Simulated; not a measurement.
# F6Mn2O2K2, PBE: a self-consistent calculation at fixed positions

Program: an electronic-structure code (development build), plane waves with its own PAW datasets. The cell is a known structure type with other elements put in, then strained and with its atoms displaced. It was generated, and needn't be a real material.

## Input

Lengths are in Å, energies in eV and positions fractional. Keys for the starting density, mixing and convergence are left out.

```yaml
crystal:
  lattice:
    - [4.614198, -0.020824, -0.020101]
    - [-0.028455, 6.282778, -0.001969]
    - [-2.046314, 0.006922, 7.006735]
  atoms:
    - { symbol: F, position: [0.451673, 0.059371, 0.375712] }
    - { symbol: F, position: [0.581929, 0.560348, 0.63363] }
    - { symbol: Mn, position: [0.09118, 0.11589, 0.201993] }
    - { symbol: Mn, position: [0.897343, 0.618853, 0.79925] }
    - { symbol: F, position: [0.015304, 0.775597, 0.20578] }
    - { symbol: F, position: [0.960472, 0.351859, 0.802804] }
    - { symbol: O, position: [0.912402, 0.154378, 0.379098] }
    - { symbol: O, position: [0.066534, 0.656459, 0.617344] }
    - { symbol: K, position: [0.629202, 0.558544, 0.256239] }
    - { symbol: K, position: [0.358879, 0.086344, 0.689385] }
    - { symbol: F, position: [0.694252, 0.192192, 0.06053] }
    - { symbol: F, position: [0.346841, 0.6762, 0.921521] }
kpoints:
  mp_grid: { grid: [4, 3, 3], shift: [0.5, 0.0, 0.5] }
magnetization:
  spin_polarized: false
scf:
  occupations: { method: fermi_dirac }
  lower_state_search: "off"
hamiltonian:
  pseudopotentials: { kind: paw }
  xc: pbe
basis:
  ecutwfc: 420
```

## Result

- Free energy: -16854.5093 eV per cell, -1404.5424 eV per atom (its zero depends on the PAW datasets)
- Energy extrapolated to zero smearing: -16854.1628 eV per cell
- Valence electrons: 102
- k-points at the start of the run: 18
- Spin: not polarised

Electrons near each atom are the smooth valence density's integral over a sphere (radii in Å: F 0.96, Mn 1.40, O 0.95, K 1.40). The spheres may overlap, only waves up to 11 Å⁻¹ are summed, and the values aren't ionic charges.

| Atom | Electrons |
|---|---|
| F 1 | 6.69 |
| F 2 | 6.78 |
| Mn 3 | 15.19 |
| Mn 4 | 16.41 |
| F 5 | 6.62 |
| F 6 | 6.74 |
| O 7 | 5.49 |
| O 8 | 5.48 |
| K 9 | 7.88 |
| K 10 | 7.84 |
| F 11 | 6.69 |
| F 12 | 6.67 |

Long-wave Fourier components of the smooth valence density, as its integral over the cell times exp(-iG·r), in electrons:

| h k l | d, Å | Re | Im |
|---|---|---|---|
| 0 0 1 | 6.998 | 3.49 | 0.04 |
| 0 1 0 | 6.283 | -3.91 | 0.15 |
| 0 1 -1 | 4.676 | 9.91 | 26.2 |
| 0 1 1 | 4.673 | -17.1 | -24.5 |
| 1 0 0 | 4.423 | 15.5 | 3.86 |
| 1 0 -1 | 4.338 | 8.34 | 2.89 |
| 1 -1 0 | 3.632 | -2.32 | -16.8 |
| 1 1 0 | 3.602 | -0.14 | -15.1 |
| 1 -1 -1 | 3.583 | -11.0 | 23.2 |
| 1 1 -1 | 3.556 | 11.0 | 21.4 |
| 0 0 2 | 3.499 | -29.9 | -1.93 |
| 1 0 1 | 3.335 | 4.79 | 1.08 |
| 1 0 -2 | 3.227 | -16.1 | -1.12 |
| 0 2 0 | 3.141 | -1.53 | -46.2 |

This state isn't known to be the ground state.
